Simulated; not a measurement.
# Pr2Co2ClC, PBE: a self-consistent calculation at fixed positions

Program: an electronic-structure code (development build), plane waves with its own PAW datasets. The cell is disordered. It was generated, and needn't be a real material.

## Input

Lengths are in Å, energies in eV and positions fractional. Keys for the starting density, mixing and convergence are left out.

```yaml
crystal:
  lattice:
    - [4.463676, 0.435729, -0.186502]
    - [-0.049882, 5.613477, -0.45006]
    - [1.169647, 0.674817, 4.921678]
  atoms:
    - { symbol: Pr, position: [0.255005, 0.845046, 0.071821] }
    - { symbol: Pr, position: [0.627728, 0.10736, 0.490024] }
    - { symbol: Co, position: [0.864563, 0.451655, 0.058528] }
    - { symbol: Co, position: [0.694809, 0.596025, 0.636532] }
    - { symbol: Cl, position: [0.396411, 0.352084, 0.968583] }
    - { symbol: C, position: [0.066846, 0.315263, 0.656636] }
kpoints:
  mp_grid: { grid: [4, 3, 4], shift: [0.0, 0.5, 0.0] }
magnetization:
  spin_polarized: false
scf:
  occupations: { method: fermi_dirac }
  lower_state_search: "off"
hamiltonian:
  pseudopotentials: { kind: paw }
  xc: pbe
basis:
  ecutwfc: 420
```

## Result

- Free energy: -25447.5023 eV per cell, -4241.2504 eV per atom (its zero depends on the PAW datasets)
- Energy extrapolated to zero smearing: -25447.0557 eV per cell
- Valence electrons: 71
- k-points at the start of the run: 26
- Spin: not polarised

Electrons near each atom are the smooth valence density's integral over a sphere (radii in Å: Pr 1.40, Co 1.39, Cl 1.28, C 1.06). The spheres may overlap, only waves up to 11 Å⁻¹ are summed, and the values aren't ionic charges.

| Atom | Electrons |
|---|---|
| Pr 1 | 10.42 |
| Pr 2 | 10.50 |
| Co 3 | 16.57 |
| Co 4 | 16.46 |
| Cl 5 | 6.39 |
| C 6 | 3.36 |

Long-wave Fourier components of the smooth valence density, as its integral over the cell times exp(-iG·r), in electrons:

| h k l | d, Å | Re | Im |
|---|---|---|---|
| 0 1 0 | 5.605 | -19.1 | -1.51 |
| 0 0 1 | 4.997 | 6.58 | 5.26 |
| 1 0 0 | 4.383 | -2.51 | 18.2 |
| 0 1 1 | 3.797 | -11.1 | -8.38 |
| 1 0 1 | 3.673 | 4.18 | -17.2 |
| 0 1 -1 | 3.666 | -6.36 | 6.19 |
| 1 1 0 | 3.599 | -6.18 | -20.5 |
| 1 -1 0 | 3.322 | -8.42 | -15.6 |
| 1 1 1 | 3.215 | 7.99 | -11.9 |
| 1 0 -1 | 3.014 | 17.0 | -4.74 |
| 1 -1 1 | 2.946 | -12.0 | 7.66 |
| 0 2 0 | 2.802 | 11.0 | -0.15 |
| 1 1 -1 | 2.694 | -2.24 | -2.87 |
| 1 -1 -1 | 2.616 | -12.4 | -19.0 |

This state isn't known to be the ground state.
